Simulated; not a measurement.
# La2O6Mn2, PBE +U: a self-consistent calculation at fixed positions

Program: an electronic-structure code (development build), plane waves with its own PAW datasets. The cell matches entry 1531526 of the Crystallography Open Database, at 1.048 times its volume per atom.

## Input

Lengths are in Å, energies in eV and positions fractional. Keys for the starting density, mixing and convergence are left out.

```yaml
crystal:
  lattice:
    - [2.79339056, 1.61276055, 4.49450082]
    - [-2.79339056, 1.61276055, 4.49450082]
    - [0.0, -3.22553125, 4.49450082]
  atoms:
    - { symbol: La, position: [0.75, 0.75, 0.75] }
    - { symbol: La, position: [0.25, 0.25, 0.25] }
    - { symbol: O, position: [0.8067, 0.6933, 0.25] }
    - { symbol: O, position: [0.25, 0.8067, 0.6933] }
    - { symbol: O, position: [0.6933, 0.25, 0.8067] }
    - { symbol: O, position: [0.1933, 0.3067, 0.75] }
    - { symbol: O, position: [0.75, 0.1933, 0.3067] }
    - { symbol: O, position: [0.3067, 0.75, 0.1933] }
    - { symbol: Mn, position: [0.0, 0.0, 0.0], spin: 4.5 }
    - { symbol: Mn, position: [0.5, 0.5, 0.5], spin: -4.5 }
kpoints:
  mp_grid: { grid: [4, 4, 4], shift: [0.0, 0.0, 0.0] }
magnetization:
  spin_polarized: true
scf:
  occupations: { method: fermi_dirac }
hamiltonian:
  pseudopotentials: { kind: paw }
  xc: pbe
  hubbard:
    projectors: all-electron-ortho-atomic
    sites: [{ species: Mn, l: d, u_eff: 2.83 }]
basis:
  ecutwfc: 420
```

## Result

- Free energy: -23711.0043 eV per cell, -2371.1004 eV per atom (its zero depends on the PAW datasets)
- Energy extrapolated to zero smearing: -23710.9745 eV per cell
- Valence electrons: 88
- k-points at the start of the run: 36 (the crystal's symmetry wasn't imposed)
- Spin: collinear
- Total spin moment of the cell: about -8.0 μB

Electrons near each atom are the smooth valence density's integral over a sphere (radii in Å: La 1.40, O 0.95, Mn 1.40). The spheres may overlap, only waves up to 11 Å⁻¹ are summed, and the values aren't ionic charges. The spin moments are the program's own, from other spheres that don't overlap.

| Atom | Electrons | Spin moment, μB |
|---|---|---|
| La 1 | 8.15 | -0.01 |
| La 2 | 8.15 | -0.01 |
| O 3 | 5.71 | 0.00 |
| O 4 | 5.71 | 0.00 |
| O 5 | 5.71 | 0.00 |
| O 6 | 5.71 | 0.00 |
| O 7 | 5.71 | 0.00 |
| O 8 | 5.71 | 0.00 |
| Mn 9 | 15.11 | -3.45 |
| Mn 10 | 15.11 | -3.45 |

Long-wave Fourier components of the smooth valence density, as its integral over the cell times exp(-iG·r), in electrons:

| h k l | d, Å | Re | Im |
|---|---|---|---|
| 0 1 1 | 3.931 | 20.8 | 0.00 |
| 1 0 1 | 3.931 | 20.8 | 0.00 |
| 1 1 0 | 3.931 | 20.8 | 0.00 |
| 1 -1 0 | 2.793 | 17.0 | 0.00 |
| 0 1 -1 | 2.793 | 17.0 | 0.00 |
| 1 0 -1 | 2.793 | 17.0 | 0.00 |
| 1 1 2 | 2.766 | 19.0 | 0.00 |
| 1 2 1 | 2.766 | 19.0 | 0.00 |
| 2 1 1 | 2.766 | 19.0 | 0.00 |
| 0 1 2 | 2.373 | 10.1 | 0.00 |
| 1 0 2 | 2.373 | -10.1 | 0.00 |
| 0 2 1 | 2.373 | -10.1 | 0.00 |
| 2 0 1 | 2.373 | 10.1 | 0.00 |
| 1 2 0 | 2.373 | 10.1 | 0.00 |

This state isn't known to be the ground state.
